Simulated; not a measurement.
# BCl2, a composed functional: a self-consistent calculation at fixed positions

Program: an electronic-structure code (development build), plane waves with its own PAW datasets. The system is an isolated atom, molecule or cluster in a periodic box.

## Input

Lengths are in Å, energies in eV and positions fractional. Keys for the starting density, mixing and convergence are left out.

```yaml
crystal:
  lattice:
    - [13.489171, 0.0, 0.0]
    - [0.0, 13.489171, 0.0]
    - [0.0, 0.0, 13.489171]
  atoms:
    - { symbol: B, position: [0.5, 0.5, 0.5] }
    - { symbol: Cl, position: [0.605322575, 0.5, 0.573065485] }
    - { symbol: Cl, position: [0.394677425, 0.5, 0.573065485] }
kpoints:
  mp_grid: { grid: [1, 1, 1], shift: [0, 0, 0] }
magnetization:
  spin_polarized: true
scf:
  occupations: { method: fermi_dirac }
hamiltonian:
  pseudopotentials: { kind: paw }
  xc:
    exchange: pbe
    correlation: pbe
    exx: { coeff: 0.311, omega: 0.129 }
basis:
  ecutwfc: 420
```

## Result

- Free energy: -2316.7299 eV per cell, -772.2433 eV per atom (its zero depends on the PAW datasets)
- Valence electrons: 17
- k-points at the start of the run: 1
- Spin: collinear
- Total spin moment of the cell: about 1.0 μB

Electrons near each atom are the smooth valence density's integral over a sphere (radii in Å: B 1.15, Cl 1.28). The spheres may overlap, only waves up to 11 Å⁻¹ are summed, and the values aren't ionic charges. The spin moments are the program's own, from other spheres that don't overlap.

| Atom | Electrons | Spin moment, μB |
|---|---|---|
| B 1 | 3.03 | 0.29 |
| Cl 2 | 6.37 | 0.04 |
| Cl 3 | 6.37 | 0.04 |

Long-wave Fourier components of the smooth valence density, as its integral over the cell times exp(-iG·r), in electrons:

| h k l | d, Å | Re | Im |
|---|---|---|---|
| 0 0 1 | 13.489 | -15.0 | 5.99 |
| 0 1 0 | 13.489 | -16.4 | 0.00 |
| 1 0 0 | 13.489 | -13.5 | 0.00 |
| 0 1 1 | 9.538 | 14.4 | -5.77 |
| 0 1 -1 | 9.538 | 14.4 | 5.77 |
| 1 0 1 | 9.538 | 11.9 | -4.58 |
| 1 0 -1 | 9.538 | 11.9 | 4.58 |
| 1 1 0 | 9.538 | 13.0 | 0.00 |
| 1 -1 0 | 9.538 | 13.0 | 0.00 |
| 1 1 1 | 7.788 | -11.5 | 4.41 |
| 1 1 -1 | 7.788 | -11.5 | -4.41 |
| 1 -1 1 | 7.788 | -11.5 | 4.41 |
| 1 -1 -1 | 7.788 | -11.5 | -4.41 |
| 0 0 2 | 6.745 | 9.83 | -9.64 |

This state isn't known to be the ground state.
